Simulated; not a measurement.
# O4Tm2Rb2, PBE +U: a self-consistent calculation at fixed positions

Program: an electronic-structure code (development build), plane waves with its own PAW datasets. The cell matches entry 1528051 of the Crystallography Open Database, at 1.001 times its volume per atom.

## Input

Lengths are in Å, energies in eV and positions fractional. Keys for the starting density, mixing and convergence are left out.

```yaml
crystal:
  lattice:
    - [1.72035496, 0.99324494, 6.46800454]
    - [-1.72035496, 0.99324494, 6.46800454]
    - [0.0, -3.97297975, 12.93600909]
  atoms:
    - { symbol: O, position: [0.223, 0.223, 0.1115], spin: 0.0 }
    - { symbol: O, position: [0.223, 0.223, 0.6115], spin: 0.0 }
    - { symbol: O, position: [0.777, 0.777, 0.3885], spin: 0.0 }
    - { symbol: O, position: [0.777, 0.777, 0.8885], spin: 0.0 }
    - { symbol: Tm, position: [0.5, 0.5, 0.25], spin: 2.0 }
    - { symbol: Tm, position: [0.5, 0.5, 0.75], spin: -2.0 }
    - { symbol: Rb, position: [0.0, 0.0, 0.0], spin: 0.0 }
    - { symbol: Rb, position: [0.0, 0.0, 0.5], spin: 0.0 }
kpoints:
  mp_grid: { grid: [6, 6, 3], shift: [0.5, 0.5, 0.0] }
magnetization:
  spin_polarized: true
scf:
  occupations: { method: fermi_dirac }
hamiltonian:
  pseudopotentials: { kind: paw }
  xc: pbe
  hubbard: { projectors: atomic, sites: [{ species: Tm, l: f, u_eff: 4.63 }] }
basis:
  ecutwfc: 420
```

## Result

- Free energy: -34636.4331 eV per cell, -4329.5541 eV per atom (its zero depends on the PAW datasets)
- Energy extrapolated to zero smearing: -34636.4331 eV per cell
- Valence electrons: 88
- k-points at the start of the run: 33
- Spin: collinear
- Total spin moment of the cell: about 0.0 μB

Electrons near each atom are the smooth valence density's integral over a sphere (radii in Å: O 0.95, Tm 1.40, Rb 1.40). The spheres may overlap, only waves up to 11 Å⁻¹ are summed, and the values aren't ionic charges. The spin moments are the program's own, from other spheres that don't overlap.

| Atom | Electrons | Spin moment, μB |
|---|---|---|
| O 1 | 5.69 | 0.01 |
| O 2 | 5.69 | -0.01 |
| O 3 | 5.69 | 0.01 |
| O 4 | 5.69 | -0.01 |
| Tm 5 | 20.94 | 1.95 |
| Tm 6 | 20.94 | -1.95 |
| Rb 7 | 7.51 | 0.00 |
| Rb 8 | 7.51 | 0.00 |

Long-wave Fourier components of the smooth valence density, as its integral over the cell times exp(-iG·r), in electrons:

| h k l | d, Å | Re | Im |
|---|---|---|---|
| 1 1 2 | 6.468 | -38.0 | 0.00 |
| 2 2 4 | 3.234 | 31.5 | 0.00 |
| 0 1 0 | 2.945 | -19.6 | 0.00 |
| 1 0 0 | 2.945 | -19.6 | 0.00 |
| 0 0 2 | 2.945 | -19.6 | 0.00 |
| 0 1 2 | 2.848 | 21.3 | 0.00 |
| 1 0 2 | 2.848 | 21.3 | 0.00 |
| 1 1 0 | 2.848 | 21.3 | 0.00 |
| 1 2 2 | 2.539 | 47.2 | 0.00 |
| 2 1 2 | 2.539 | 47.2 | 0.00 |
| 1 1 4 | 2.539 | 47.2 | 0.00 |
| 1 2 4 | 2.363 | -9.88 | 0.00 |
| 2 1 4 | 2.363 | -9.88 | 0.00 |
| 2 2 2 | 2.363 | -9.87 | 0.00 |

This state isn't known to be the ground state. An open f shell has many self-consistent states, and a run often ends in a higher one.
